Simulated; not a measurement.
# Cd4Pr2, r2SCAN: a self-consistent calculation at fixed positions

Program: an electronic-structure code (development build), plane waves with its own PAW datasets. The cell is a known structure type with other elements put in, at an estimated volume. It was generated, and needn't be a real material.

## Input

Lengths are in Å, energies in eV and positions fractional. Keys for the starting density, mixing and convergence are left out.

```yaml
crystal:
  lattice:
    - [-2.534252, 3.972596, 4.343044]
    - [5.068505, 0.0, 0.0]
    - [2.534252, 3.972596, -4.343044]
  atoms:
    - { symbol: Cd, position: [0.205, 0.167, 0.871] }
    - { symbol: Cd, position: [0.629, 0.167, 0.295] }
    - { symbol: Cd, position: [0.795, 0.833, 0.129] }
    - { symbol: Cd, position: [0.371, 0.833, 0.705] }
    - { symbol: Pr, position: [0.81, 0.56, 0.69] }
    - { symbol: Pr, position: [0.19, 0.44, 0.31] }
kpoints:
  mp_grid: { grid: [3, 4, 3], shift: [0.0, 0.5, 0.0] }
magnetization:
  spin_polarized: false
scf:
  occupations: { method: fermi_dirac, width: 0.0958 }
  lower_state_search: standard
hamiltonian:
  pseudopotentials: { kind: paw }
  xc: r2scan
basis:
  ecutwfc: 500
```

## Result

- Free energy: -46968.8356 eV per cell, -7828.1393 eV per atom (its zero depends on the PAW datasets)
- Energy extrapolated to zero smearing: -46968.4577 eV per cell
- Valence electrons: 106
- k-points at the start of the run: 12
- Spin: not polarised

Electrons near each atom are the smooth valence density's integral over a sphere (radii in Å: Cd 1.40, Pr 1.40). The spheres may overlap, only waves up to 11 Å⁻¹ are summed, and the values aren't ionic charges.

| Atom | Electrons |
|---|---|
| Cd 1 | 18.77 |
| Cd 2 | 18.77 |
| Cd 3 | 18.77 |
| Cd 4 | 18.77 |
| Pr 5 | 10.29 |
| Pr 6 | 10.29 |

Long-wave Fourier components of the smooth valence density, as the integral over the cell of the density times exp(-iG·r), in electrons:

| h k l | d, Å | Re | Im |
|---|---|---|---|
| 0 0 1 | 5.863 | 7.23 | 0.00 |
| 1 0 0 | 5.863 | -7.23 | 0.00 |
| 0 1 0 | 4.378 | 17.2 | 0.00 |
| 1 -1 -1 | 4.378 | 17.2 | 0.00 |
| 1 0 -1 | 4.343 | -20.9 | 0.00 |
| 1 0 1 | 3.973 | 40.7 | 0.00 |
| 0 1 -1 | 3.046 | 18.8 | 0.00 |
| 1 1 0 | 3.046 | -18.8 | 0.00 |
| 1 -1 -2 | 3.046 | 18.9 | 0.00 |
| 2 -1 -1 | 3.046 | -18.9 | 0.00 |
| 0 1 2 | 2.942 | 33.5 | 0.00 |
| 1 1 1 | 2.942 | 33.5 | 0.00 |
| 1 -1 1 | 2.942 | 33.5 | 0.00 |
| 2 -1 0 | 2.942 | 33.5 | 0.00 |

This state isn't known to be the ground state. Spin polarisation was switched off, and a magnetic state may lie much lower.
